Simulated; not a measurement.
# Be4O4, PBE: a self-consistent calculation at fixed positions

Program: an electronic-structure code (development build), plane waves with its own PAW datasets. The cell matches entry 2310674 of the Crystallography Open Database, at 1.041 times its volume per atom.

## Input

Lengths are in Å, energies in eV and positions fractional. Keys for the starting density, mixing and convergence are left out.

```yaml
crystal:
  lattice:
    - [4.814086, 0.0, 0.0]
    - [0.0, 4.814086, 0.0]
    - [0.0, 0.0, 2.503325]
  atoms:
    - { symbol: Be, position: [0.336, 0.664, 0.0] }
    - { symbol: Be, position: [0.836, 0.836, 0.5] }
    - { symbol: Be, position: [0.664, 0.336, 0.0] }
    - { symbol: Be, position: [0.164, 0.164, 0.5] }
    - { symbol: O, position: [0.31, 0.31, 0.0] }
    - { symbol: O, position: [0.19, 0.81, 0.5] }
    - { symbol: O, position: [0.69, 0.69, 0.0] }
    - { symbol: O, position: [0.81, 0.19, 0.5] }
kpoints:
  mp_grid: { grid: [4, 4, 7], shift: [0.5, 0.5, 0.0] }
magnetization:
  spin_polarized: false
scf:
  occupations: { method: fermi_dirac }
  lower_state_search: "off"
hamiltonian:
  pseudopotentials: { kind: paw }
  xc: pbe
basis:
  ecutwfc: 420
```

## Result

- Free energy: -2652.0645 eV per cell, -331.5081 eV per atom (its zero depends on the PAW datasets)
- Energy extrapolated to zero smearing: -2652.0645 eV per cell
- Valence electrons: 32
- k-points at the start of the run: 12
- Spin: not polarised

Electrons near each atom are the smooth valence density's integral over a sphere (radii in Å: Be 1.31, O 0.95). The spheres may overlap, only waves up to 11 Å⁻¹ are summed, and the values aren't ionic charges.

| Atom | Electrons |
|---|---|
| Be 1 | 4.42 |
| Be 2 | 4.42 |
| Be 3 | 4.42 |
| Be 4 | 4.42 |
| O 5 | 5.93 |
| O 6 | 5.93 |
| O 7 | 5.93 |
| O 8 | 5.93 |

Long-wave Fourier components of the smooth valence density, as its integral over the cell times exp(-iG·r), in electrons:

| h k l | d, Å | Re | Im |
|---|---|---|---|
| 1 1 0 | 3.404 | 3.31 | 0.00 |
| 1 -1 0 | 3.404 | 3.31 | 0.00 |
| 0 2 0 | 2.407 | -11.8 | 0.00 |
| 2 0 0 | 2.407 | -11.8 | 0.00 |
| 0 1 1 | 2.221 | -5.62 | 0.00 |
| 0 1 -1 | 2.221 | -5.62 | 0.00 |
| 1 0 1 | 2.221 | -5.62 | 0.00 |
| 1 0 -1 | 2.221 | -5.62 | 0.00 |
| 1 2 0 | 2.153 | 8.20 | 0.00 |
| 1 -2 0 | 2.153 | -8.20 | 0.00 |
| 2 1 0 | 2.153 | 8.20 | 0.00 |
| 2 -1 0 | 2.153 | -8.20 | 0.00 |
| 1 1 1 | 2.017 | -10.4 | 0.00 |
| 1 1 -1 | 2.017 | -10.4 | 0.00 |

This state isn't known to be the ground state.
